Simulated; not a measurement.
# PClBa2, PBE: a self-consistent calculation at fixed positions

Program: an electronic-structure code (development build), plane waves with its own PAW datasets. The cell matches entry 1541841 of the Crystallography Open Database, at 0.992 times its volume per atom.

## Input

Lengths are in Å, energies in eV and positions fractional. Keys for the starting density, mixing and convergence are left out.

```yaml
crystal:
  lattice:
    - [2.309199, 3.999647, 0.0]
    - [-2.309199, 3.999647, 0.0]
    - [-2.309199, 1.333212, 7.549401]
  atoms:
    - { symbol: P, position: [0.5, 0.0, 0.5] }
    - { symbol: Cl, position: [0.0, 0.0, 0.0] }
    - { symbol: Ba, position: [0.245, 0.51, 0.735] }
    - { symbol: Ba, position: [0.755, 0.49, 0.265] }
kpoints:
  mp_grid: { grid: [5, 5, 3], shift: [0.0, 0.0, 0.0] }
magnetization:
  spin_polarized: false
scf:
  occupations: { method: fermi_dirac }
  lower_state_search: "off"
hamiltonian:
  pseudopotentials: { kind: paw }
  xc: pbe
basis:
  ecutwfc: 420
```

## Result

- Free energy: -13741.0316 eV per cell, -3435.2579 eV per atom (its zero depends on the PAW datasets)
- Energy extrapolated to zero smearing: -13741.0305 eV per cell
- Valence electrons: 32
- k-points at the start of the run: 24
- Spin: not polarised

Electrons near each atom are the smooth valence density's integral over a sphere (radii in Å: P 1.39, Cl 1.28, Ba 1.40). The spheres may overlap, only waves up to 11 Å⁻¹ are summed, and the values aren't ionic charges.

| Atom | Electrons |
|---|---|
| P 1 | 4.41 |
| Cl 2 | 6.23 |
| Ba 3 | 7.37 |
| Ba 4 | 7.37 |

Long-wave Fourier components of the smooth valence density, as its integral over the cell times exp(-iG·r), in electrons:

| h k l | d, Å | Re | Im |
|---|---|---|---|
| 0 0 1 | 7.549 | 0.12 | 0.00 |
| 1 1 0 | 3.939 | 2.10 | 0.00 |
| 0 1 1 | 3.939 | 2.10 | 0.00 |
| 1 0 0 | 3.939 | 2.10 | 0.00 |
| 0 0 2 | 3.775 | -2.16 | 0.00 |
| 1 0 -1 | 3.771 | -2.24 | 0.00 |
| 1 1 1 | 3.771 | -2.24 | 0.00 |
| 0 1 0 | 3.771 | -2.24 | 0.00 |
| 1 1 -1 | 3.267 | 14.1 | 0.00 |
| 0 1 2 | 3.267 | 14.1 | 0.00 |
| 1 0 1 | 3.267 | 14.1 | 0.00 |
| 1 1 2 | 2.998 | 2.77 | 0.00 |
| 0 1 -1 | 2.998 | 2.77 | 0.00 |
| 1 0 -2 | 2.998 | 2.77 | 0.00 |

This state isn't known to be the ground state.
